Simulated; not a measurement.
# Al2Cu2Se4, LDA: a self-consistent calculation at fixed positions

Program: an electronic-structure code (development build), plane waves with its own PAW datasets. The cell is a known structure type with other elements put in, at an estimated volume. It was generated, and needn't be a real material.

## Input

Lengths are in Å, energies in eV and positions fractional. Keys for the starting density, mixing and convergence are left out.

```yaml
crystal:
  lattice:
    - [0.0, 5.791266, 0.0]
    - [5.791266, 0.0, 0.0]
    - [2.895633, 2.895633, -5.44081]
  atoms:
    - { symbol: Al, position: [0.5, 0.5, 0.0] }
    - { symbol: Al, position: [0.25, 0.75, 0.5] }
    - { symbol: Cu, position: [0.0, 0.0, 0.0] }
    - { symbol: Cu, position: [0.75, 0.25, 0.5] }
    - { symbol: Se, position: [0.375, 0.385, 0.75] }
    - { symbol: Se, position: [0.615, 0.125, 0.25] }
    - { symbol: Se, position: [0.875, 0.865, 0.75] }
    - { symbol: Se, position: [0.135, 0.625, 0.25] }
kpoints:
  mp_grid: { grid: [4, 4, 4], shift: [0.0, 0.0, 0.5] }
magnetization:
  spin_polarized: false
scf:
  occupations: { method: fermi_dirac }
  lower_state_search: "off"
hamiltonian:
  pseudopotentials: { kind: paw }
  xc: lda
basis:
  ecutwfc: 420
```

## Result

- Free energy: -35674.6856 eV per cell, -4459.3357 eV per atom (its zero depends on the PAW datasets)
- Energy extrapolated to zero smearing: -35674.6854 eV per cell
- Valence electrons: 108
- k-points at the start of the run: 11
- Spin: not polarised

Electrons near each atom are the smooth valence density's integral over a sphere (radii in Å: Al 1.40, Cu 1.40, Se 1.40). The spheres may overlap, only waves up to 11 Å⁻¹ are summed, and the values aren't ionic charges.

| Atom | Electrons |
|---|---|
| Al 1 | 2.17 |
| Al 2 | 2.17 |
| Cu 3 | 18.44 |
| Cu 4 | 18.44 |
| Se 5 | 15.14 |
| Se 6 | 15.14 |
| Se 7 | 15.14 |
| Se 8 | 15.14 |

Long-wave Fourier components of the smooth valence density, as its integral over the cell times exp(-iG·r), in electrons:

| h k l | d, Å | Re | Im |
|---|---|---|---|
| 0 1 0 | 5.112 | 14.3 | -14.3 |
| 0 1 1 | 5.112 | 14.3 | 14.3 |
| 1 0 0 | 5.112 | 14.3 | 14.3 |
| 1 0 1 | 5.112 | 14.3 | -14.3 |
| 1 1 0 | 3.272 | 31.5 | 45.9 |
| 1 1 2 | 3.272 | 31.5 | -45.9 |
| 1 -1 1 | 3.272 | 31.5 | 45.9 |
| 1 -1 -1 | 3.272 | 31.5 | -45.9 |
| 0 1 2 | 3.074 | 15.3 | -15.3 |
| 0 1 -1 | 3.074 | 15.3 | 15.3 |
| 1 0 2 | 3.074 | 15.3 | 15.3 |
| 1 0 -1 | 3.074 | 15.3 | -15.3 |
| 0 2 1 | 2.896 | -12.9 | 0.00 |
| 2 0 1 | 2.896 | -12.9 | 0.00 |

This state isn't known to be the ground state.
